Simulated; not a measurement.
# Ag3Bi3Se6, PBE: a self-consistent calculation at fixed positions

Program: an electronic-structure code (development build), plane waves with its own PAW datasets. The cell is strained, with displaced atoms. It was generated, and needn't be a real material.

## Input

Lengths are in Å, energies in eV and positions fractional. Keys for the starting density, mixing and convergence are left out.

```yaml
crystal:
  lattice:
    - [4.209838, -0.004029, 0.056156]
    - [-2.108408, 3.664207, -0.073872]
    - [0.264257, -0.248829, 19.975685]
  atoms:
    - { symbol: Ag, position: [0.009454, 0.014651, 0.992847] }
    - { symbol: Bi, position: [0.031317, 0.002325, 0.501628] }
    - { symbol: Ag, position: [0.345505, 0.673533, 0.670561] }
    - { symbol: Ag, position: [0.666679, 0.327795, 0.331771] }
    - { symbol: Bi, position: [0.341832, 0.675779, 0.165148] }
    - { symbol: Bi, position: [0.679514, 0.368669, 0.839427] }
    - { symbol: Se, position: [0.974099, 0.993918, 0.255358] }
    - { symbol: Se, position: [0.00829, 0.981542, 0.745014] }
    - { symbol: Se, position: [0.337422, 0.654964, 0.926533] }
    - { symbol: Se, position: [0.641801, 0.328477, 0.069293] }
    - { symbol: Se, position: [0.322501, 0.678428, 0.406361] }
    - { symbol: Se, position: [0.683463, 0.354401, 0.587053] }
kpoints:
  mp_grid: { grid: [5, 5, 1], shift: [0.0, 0.5, 0.5] }
magnetization:
  spin_polarized: false
scf:
  occupations: { method: fermi_dirac }
  lower_state_search: "off"
hamiltonian:
  pseudopotentials: { kind: paw }
  xc: pbe
basis:
  ecutwfc: 420
```

## Result

- Free energy: -92778.6038 eV per cell, -7731.5503 eV per atom (its zero depends on the PAW datasets)
- Energy extrapolated to zero smearing: -92778.5933 eV per cell
- Valence electrons: 198
- k-points at the start of the run: 13
- Spin: not polarised

Electrons near each atom are the smooth valence density's integral over a sphere (radii in Å: Ag 1.40, Bi 1.40, Se 1.40). The spheres may overlap, only waves up to 11 Å⁻¹ are summed, and the values aren't ionic charges.

| Atom | Electrons |
|---|---|
| Ag 1 | 17.95 |
| Bi 2 | 12.61 |
| Ag 3 | 17.88 |
| Ag 4 | 17.90 |
| Bi 5 | 12.58 |
| Bi 6 | 12.62 |
| Se 7 | 14.92 |
| Se 8 | 14.91 |
| Se 9 | 15.00 |
| Se 10 | 14.91 |
| Se 11 | 14.92 |
| Se 12 | 14.93 |

Long-wave Fourier components of the smooth valence density, as the integral over the cell of the density times exp(-iG·r), in electrons:

| h k l | d, Å | Re | Im |
|---|---|---|---|
| 0 0 1 | 19.966 | 1.95 | 0.72 |
| 0 0 2 | 9.983 | 1.48 | 3.10 |
| 0 0 3 | 6.655 | 26.7 | 3.46 |
| 0 0 4 | 4.991 | 3.40 | 1.68 |
| 0 0 5 | 3.993 | -0.44 | 5.34 |
| 0 1 0 | 3.661 | -1.35 | 2.61 |
| 1 -1 0 | 3.651 | 1.98 | -3.10 |
| 1 0 0 | 3.647 | -1.02 | -0.86 |
| 0 1 -1 | 3.617 | 12.2 | 0.44 |
| 1 -1 1 | 3.614 | 6.82 | 5.83 |
| 1 0 1 | 3.594 | 9.57 | 1.63 |
| 0 1 1 | 3.586 | -3.44 | -4.65 |
| 1 0 -1 | 3.581 | -3.64 | -1.91 |
| 1 -1 -1 | 3.569 | 11.9 | -0.85 |

This state isn't known to be the ground state.
